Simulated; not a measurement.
# O6F2K6C2, PBE: a self-consistent calculation at fixed positions

Program: an electronic-structure code (development build), plane waves with its own PAW datasets. The cell matches entry 7222940 of the Crystallography Open Database, at 1.042 times its volume per atom.

## Input

Lengths are in Å, energies in eV and positions fractional. Keys for the starting density, mixing and convergence are left out.

```yaml
crystal:
  lattice:
    - [3.760907, 2.171359, 5.540322]
    - [-3.760907, 2.171359, 5.540322]
    - [0.0, -4.342719, 5.540322]
  atoms:
    - { symbol: O, position: [0.9237, 0.75, 0.5763] }
    - { symbol: O, position: [0.5763, 0.9237, 0.75] }
    - { symbol: O, position: [0.75, 0.5763, 0.9237] }
    - { symbol: O, position: [0.0763, 0.25, 0.4237] }
    - { symbol: O, position: [0.4237, 0.0763, 0.25] }
    - { symbol: O, position: [0.25, 0.4237, 0.0763] }
    - { symbol: F, position: [0.0, 0.0, 0.0] }
    - { symbol: F, position: [0.5, 0.5, 0.5] }
    - { symbol: K, position: [0.3169, 0.75, 0.1831] }
    - { symbol: K, position: [0.1831, 0.3169, 0.75] }
    - { symbol: K, position: [0.75, 0.1831, 0.3169] }
    - { symbol: K, position: [0.6831, 0.25, 0.8169] }
    - { symbol: K, position: [0.8169, 0.6831, 0.25] }
    - { symbol: K, position: [0.25, 0.8169, 0.6831] }
    - { symbol: C, position: [0.75, 0.75, 0.75] }
    - { symbol: C, position: [0.25, 0.25, 0.25] }
kpoints:
  mp_grid: { grid: [3, 3, 3], shift: [0.5, 0.5, 0.5] }
magnetization:
  spin_polarized: false
scf:
  occupations: { method: fermi_dirac }
  lower_state_search: "off"
hamiltonian:
  pseudopotentials: { kind: paw }
  xc: pbe
basis:
  ecutwfc: 420
```

## Result

- Free energy: -14761.6314 eV per cell, -922.6020 eV per atom (its zero depends on the PAW datasets)
- Energy extrapolated to zero smearing: -14761.6314 eV per cell
- Valence electrons: 112
- k-points at the start of the run: 6
- Spin: not polarised

Electrons near each atom are the smooth valence density's integral over a sphere (radii in Å: O 0.95, F 0.96, K 1.40, C 1.06). The spheres may overlap, only waves up to 11 Å⁻¹ are summed, and the values aren't ionic charges.

| Atom | Electrons |
|---|---|
| O 1 | 5.91 |
| O 2 | 5.91 |
| O 3 | 5.91 |
| O 4 | 5.91 |
| O 5 | 5.91 |
| O 6 | 5.91 |
| F 7 | 6.70 |
| F 8 | 6.70 |
| K 9 | 7.86 |
| K 10 | 7.86 |
| K 11 | 7.86 |
| K 12 | 7.86 |
| K 13 | 7.86 |
| K 14 | 7.86 |
| C 15 | 5.76 |
| C 16 | 5.76 |

Long-wave Fourier components of the smooth valence density, as the integral over the cell of the density times exp(-iG·r), in electrons:

| h k l | d, Å | Re | Im |
|---|---|---|---|
| 0 1 1 | 5.127 | -2.57 | 0.00 |
| 1 0 1 | 5.127 | -2.57 | 0.00 |
| 1 1 0 | 5.127 | -2.57 | 0.00 |
| 0 1 -1 | 3.761 | 6.61 | 0.00 |
| 1 0 -1 | 3.761 | 6.61 | 0.00 |
| 1 -1 0 | 3.761 | 6.61 | 0.00 |
| 1 1 2 | 3.503 | 26.4 | 0.00 |
| 1 2 1 | 3.503 | 26.4 | 0.00 |
| 2 1 1 | 3.503 | 26.4 | 0.00 |
| 0 1 2 | 3.112 | 7.50 | 0.00 |
| 1 0 2 | 3.112 | -7.50 | 0.00 |
| 0 2 1 | 3.112 | -7.50 | 0.00 |
| 1 2 0 | 3.112 | 7.50 | 0.00 |
| 2 0 1 | 3.112 | 7.50 | 0.00 |

This state isn't known to be the ground state.
